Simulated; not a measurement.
# SmAg2In, r2SCAN: a self-consistent calculation at fixed positions

Program: an electronic-structure code (development build), plane waves with its own PAW datasets. The cell is a known structure type with other elements put in, at an estimated volume. It was generated, and needn't be a real material.

## Input

Lengths are in Å, energies in eV and positions fractional. Keys for the starting density, mixing and convergence are left out.

```yaml
crystal:
  lattice:
    - [0.0, 3.589491, 3.589491]
    - [3.589491, 0.0, 3.589491]
    - [3.589491, 3.589491, 0.0]
  atoms:
    - { symbol: Sm, position: [0.5, 0.5, 0.5] }
    - { symbol: Ag, position: [0.25, 0.25, 0.25] }
    - { symbol: Ag, position: [0.75, 0.75, 0.75] }
    - { symbol: In, position: [0.0, 0.0, 0.0] }
kpoints:
  mp_grid: { grid: [4, 4, 4], shift: [0.0, 0.0, 0.0] }
magnetization:
  spin_polarized: false
scf:
  occupations: { method: fermi_dirac }
  lower_state_search: standard
hamiltonian:
  pseudopotentials: { kind: paw }
  xc: r2scan
basis:
  ecutwfc: 500
```

## Result

- Free energy: -29074.1936 eV per cell, -7268.5484 eV per atom (its zero depends on the PAW datasets)
- Energy extrapolated to zero smearing: -29074.0976 eV per cell
- Valence electrons: 67
- k-points at the start of the run: 36 (the crystal's symmetry wasn't imposed)
- Spin: not polarised

Electrons near each atom are the smooth valence density's integral over a sphere (radii in Å: Sm 1.40, Ag 1.40, In 1.40). The spheres may overlap, only waves up to 11 Å⁻¹ are summed, and the values aren't ionic charges.

| Atom | Electrons |
|---|---|
| Sm 1 | 13.67 |
| Ag 2 | 18.08 |
| Ag 3 | 18.08 |
| In 4 | 11.41 |

Long-wave Fourier components of the smooth valence density, as its integral over the cell times exp(-iG·r), in electrons:

| h k l | d, Å | Re | Im |
|---|---|---|---|
| 0 0 1 | 4.145 | -1.58 | 0.00 |
| 0 1 0 | 4.145 | -1.59 | 0.00 |
| 1 0 0 | 4.145 | -1.58 | 0.00 |
| 1 1 1 | 4.145 | -1.58 | 0.00 |
| 0 1 1 | 3.590 | -9.55 | 0.00 |
| 1 0 1 | 3.590 | -9.55 | 0.00 |
| 1 1 0 | 3.590 | -9.55 | 0.00 |
| 0 1 -1 | 2.538 | 35.6 | 0.00 |
| 1 0 -1 | 2.538 | 35.6 | 0.00 |
| 1 1 2 | 2.538 | 35.6 | 0.00 |
| 1 2 1 | 2.538 | 35.6 | 0.00 |
| 1 -1 0 | 2.538 | 35.6 | 0.00 |
| 2 1 1 | 2.538 | 35.6 | 0.00 |
| 1 2 2 | 2.164 | -0.61 | 0.00 |

This state isn't known to be the ground state.
